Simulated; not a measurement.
# Sm4Cr8, PBE: a self-consistent calculation at fixed positions

Program: an electronic-structure code (development build), plane waves with its own PAW datasets. The cell is a known structure type with other elements put in, at an estimated volume. It was generated, and needn't be a real material.

## Input

Lengths are in Å, energies in eV and positions fractional. Keys for the starting density, mixing and convergence are left out.

```yaml
crystal:
  lattice:
    - [3.67575206, 3.67575206, 7.35150412]
    - [7.35150412, 3.67575206, 3.67575206]
    - [3.67575206, 7.35150412, 3.67575206]
  atoms:
    - { symbol: Sm, position: [0.0, 0.0, 0.0], spin: 5.0 }
    - { symbol: Sm, position: [0.5, 0.5, 0.5], spin: 5.0 }
    - { symbol: Sm, position: [0.125, 0.125, 0.125], spin: 5.0 }
    - { symbol: Sm, position: [0.625, 0.625, 0.625], spin: 5.0 }
    - { symbol: Cr, position: [0.3125, 0.3125, 0.3125], spin: 3.0 }
    - { symbol: Cr, position: [0.8125, 0.8125, 0.8125], spin: 3.0 }
    - { symbol: Cr, position: [0.0625, 0.5625, 0.0625], spin: 3.0 }
    - { symbol: Cr, position: [0.5625, 0.0625, 0.5625], spin: 3.0 }
    - { symbol: Cr, position: [0.0625, 0.5625, 0.5625], spin: 3.0 }
    - { symbol: Cr, position: [0.5625, 0.0625, 0.0625], spin: 3.0 }
    - { symbol: Cr, position: [0.0625, 0.0625, 0.5625], spin: 3.0 }
    - { symbol: Cr, position: [0.5625, 0.5625, 0.0625], spin: 3.0 }
kpoints:
  mp_grid: { grid: [4, 4, 4], shift: [0.0, 0.0, 0.0] }
magnetization:
  spin_polarized: true
scf:
  occupations: { method: fermi_dirac }
hamiltonian:
  pseudopotentials: { kind: paw }
  xc: pbe
basis:
  ecutwfc: 420
```

## Result

- Free energy: -59993.2280 eV per cell, -4999.4357 eV per atom (its zero depends on the PAW datasets)
- Energy extrapolated to zero smearing: -59992.5922 eV per cell
- Valence electrons: 176
- k-points at the start of the run: 36 (the crystal's symmetry wasn't imposed)
- Spin: collinear
- Total spin moment of the cell: about 21.9 μB

Electrons near each atom are the smooth valence density's integral over a sphere (radii in Å: Sm 1.40, Cr 1.40). The spheres may overlap, only waves up to 11 Å⁻¹ are summed, and the values aren't ionic charges. The spin moments are the program's own, from other spheres that don't overlap.

| Atom | Electrons | Spin moment, μB |
|---|---|---|
| Sm 1 | 14.04 | 5.43 |
| Sm 2 | 14.04 | 5.43 |
| Sm 3 | 14.04 | 5.43 |
| Sm 4 | 14.04 | 5.43 |
| Cr 5 | 13.56 | -1.57 |
| Cr 6 | 13.56 | -1.57 |
| Cr 7 | 13.56 | -1.53 |
| Cr 8 | 13.56 | -1.53 |
| Cr 9 | 13.56 | 1.34 |
| Cr 10 | 13.56 | 1.34 |
| Cr 11 | 13.56 | 1.34 |
| Cr 12 | 13.56 | 1.34 |

Long-wave Fourier components of the smooth valence density, as its integral over the cell times exp(-iG·r), in electrons:

| h k l | d, Å | Re | Im |
|---|---|---|---|
| 1 0 1 | 4.244 | -9.07 | 9.07 |
| 2 2 2 | 4.244 | -9.07 | -9.07 |
| 0 1 1 | 4.244 | -9.09 | 9.09 |
| 1 1 0 | 4.244 | -9.09 | 9.09 |
| 3 2 3 | 2.599 | 29.9 | 0.00 |
| 0 1 -1 | 2.599 | 29.9 | 0.00 |
| 1 -1 0 | 2.599 | 29.9 | 0.00 |
| 2 3 3 | 2.599 | 29.9 | 0.00 |
| 3 3 2 | 2.599 | 29.9 | 0.00 |
| 1 0 -1 | 2.599 | 29.9 | 0.00 |
| 1 2 3 | 2.217 | 32.6 | 32.6 |
| 2 1 3 | 2.217 | 32.7 | 32.7 |
| 3 3 4 | 2.217 | 32.7 | -32.7 |
| 3 4 3 | 2.217 | 32.7 | -32.7 |

A later search on this cell and these settings reached a state 6.8 meV per atom lower, so the state above isn't the ground state. An open f shell has many self-consistent states, and a run often ends in a higher one.
